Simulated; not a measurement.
# LaB6, r2SCAN: a self-consistent calculation at fixed positions

Program: an electronic-structure code (development build), plane waves with its own PAW datasets. The cell is a known structure type with other elements put in, then strained and with its atoms displaced. It was generated, and needn't be a real material.

## Input

Lengths are in Å, energies in eV and positions fractional. Keys for the starting density, mixing and convergence are left out.

```yaml
crystal:
  lattice:
    - [4.234543, 0.070863, 0.071053]
    - [0.070863, 4.245941, 0.05937]
    - [0.071053, 0.05937, 4.128931]
  atoms:
    - { symbol: La, position: [0.478035, 0.523477, 0.512663] }
    - { symbol: B, position: [0.942682, 0.99814, 0.321505] }
    - { symbol: B, position: [0.978603, 0.012649, 0.72446] }
    - { symbol: B, position: [0.295147, 0.998446, 0.985243] }
    - { symbol: B, position: [0.658503, 0.941684, 0.007618] }
    - { symbol: B, position: [0.024444, 0.311796, 0.002472] }
    - { symbol: B, position: [0.989957, 0.691443, 0.967228] }
kpoints:
  mp_grid: { grid: [4, 4, 4], shift: [0.5, 0.5, 0.5] }
magnetization:
  spin_polarized: false
scf:
  occupations: { method: fermi_dirac }
  lower_state_search: "off"
hamiltonian:
  pseudopotentials: { kind: paw }
  xc: r2scan
basis:
  ecutwfc: 500
```

## Result

- Free energy: -7206.9677 eV per cell, -1029.5668 eV per atom (its zero depends on the PAW datasets)
- Energy extrapolated to zero smearing: -7206.9556 eV per cell
- Valence electrons: 29
- k-points at the start of the run: 32
- Spin: not polarised

Electrons near each atom are the smooth valence density's integral over a sphere (radii in Å: La 1.40, B 1.15). The spheres may overlap, only waves up to 11 Å⁻¹ are summed, and the values aren't ionic charges.

| Atom | Electrons |
|---|---|
| La 1 | 8.18 |
| B 2 | 3.19 |
| B 3 | 3.65 |
| B 4 | 3.54 |
| B 5 | 3.48 |
| B 6 | 3.39 |
| B 7 | 3.54 |

Long-wave Fourier components of the smooth valence density, as its integral over the cell times exp(-iG·r), in electrons:

| h k l | d, Å | Re | Im |
|---|---|---|---|
| 0 1 0 | 4.243 | 0.39 | 1.58 |
| 1 0 0 | 4.231 | 0.17 | -0.29 |
| 0 0 1 | 4.126 | 0.74 | 1.16 |
| 1 1 0 | 3.046 | 3.90 | 0.08 |
| 1 0 1 | 3.004 | 5.16 | 0.17 |
| 0 1 1 | 2.999 | 4.51 | -0.24 |
| 1 -1 0 | 2.948 | 4.81 | 1.94 |
| 0 1 -1 | 2.918 | 4.64 | 0.14 |
| 1 0 -1 | 2.906 | 3.94 | -0.25 |
| 1 1 1 | 2.503 | -5.40 | -0.15 |
| 1 -1 1 | 2.403 | -3.60 | -0.55 |
| 1 1 -1 | 2.401 | -5.20 | -0.79 |
| 1 -1 -1 | 2.394 | -4.29 | -1.10 |
| 0 2 0 | 2.122 | 3.15 | -0.09 |

This state isn't known to be the ground state.
